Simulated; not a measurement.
# Th4Mg8, a composed functional: a self-consistent calculation at fixed positions

Program: an electronic-structure code (development build), plane waves with its own PAW datasets. The cell is strained, with displaced atoms. It was generated, and needn't be a real material.

## Input

Lengths are in Å, energies in eV and positions fractional. Keys for the starting density, mixing and convergence are left out.

```yaml
crystal:
  lattice:
    - [-4.336815, -0.008694, 4.302866]
    - [4.375144, -0.00551, 4.341195]
    - [0.003183, 8.749265, -0.014204]
  atoms:
    - { symbol: Th, position: [0.999916, 0.030029, 0.015285] }
    - { symbol: Th, position: [0.494569, 0.48525, 0.504636] }
    - { symbol: Th, position: [0.004652, 0.504091, 0.255267] }
    - { symbol: Th, position: [0.49263, 0.024582, 0.743143] }
    - { symbol: Mg, position: [0.965818, 0.250309, 0.628711] }
    - { symbol: Mg, position: [0.512164, 0.729545, 0.118345] }
    - { symbol: Mg, position: [0.259557, 0.488557, 0.874738] }
    - { symbol: Mg, position: [0.765087, 0.99437, 0.351916] }
    - { symbol: Mg, position: [0.234826, 0.001589, 0.373479] }
    - { symbol: Mg, position: [0.754629, 0.495758, 0.873582] }
    - { symbol: Mg, position: [0.999032, 0.762524, 0.637257] }
    - { symbol: Mg, position: [0.486182, 0.250795, 0.105634] }
kpoints:
  mp_grid: { grid: [3, 3, 2], shift: [0.0, 0.5, 0.0] }
magnetization:
  spin_polarized: false
scf:
  occupations: { method: fermi_dirac }
  lower_state_search: "off"
hamiltonian:
  pseudopotentials: { kind: paw }
  xc: { exchange: r2scan, correlation: pbe }
basis:
  ecutwfc: 500
```

## Result

- Free energy: -68380.0771 eV per cell, -5698.3398 eV per atom (its zero depends on the PAW datasets)
- Energy extrapolated to zero smearing: -68379.9013 eV per cell
- Valence electrons: 128
- k-points at the start of the run: 10
- Spin: not polarised

Electrons near each atom are the smooth valence density's integral over a sphere (radii in Å: Th 1.40, Mg 1.40). The spheres may overlap, only waves up to 11 Å⁻¹ are summed, and the values aren't ionic charges.

| Atom | Electrons |
|---|---|
| Th 1 | 8.43 |
| Th 2 | 8.42 |
| Th 3 | 8.42 |
| Th 4 | 8.42 |
| Mg 5 | 8.95 |
| Mg 6 | 8.90 |
| Mg 7 | 8.95 |
| Mg 8 | 8.94 |
| Mg 9 | 8.92 |
| Mg 10 | 8.94 |
| Mg 11 | 8.90 |
| Mg 12 | 8.97 |

Long-wave Fourier components of the smooth valence density, as its integral over the cell times exp(-iG·r), in electrons:

| h k l | d, Å | Re | Im |
|---|---|---|---|
| 0 0 1 | 8.749 | 1.94 | 0.21 |
| 0 1 0 | 6.163 | -0.70 | -4.47 |
| 1 0 0 | 6.109 | 1.31 | 0.93 |
| 0 1 -1 | 5.043 | -11.7 | 8.17 |
| 0 1 1 | 5.034 | -7.23 | -11.3 |
| 1 0 -1 | 5.016 | -9.81 | -6.24 |
| 1 0 1 | 5.002 | -10.9 | 5.71 |
| 0 0 2 | 4.375 | -1.79 | -1.88 |
| 1 -1 0 | 4.356 | 3.95 | -0.85 |
| 1 1 0 | 4.322 | 3.05 | 0.86 |
| 1 -1 -1 | 3.901 | -0.76 | 5.14 |
| 1 -1 1 | 3.898 | 4.91 | -1.95 |
| 1 1 -1 | 3.880 | -1.64 | -0.87 |
| 1 1 1 | 3.870 | -2.79 | 0.11 |

This state isn't known to be the ground state.
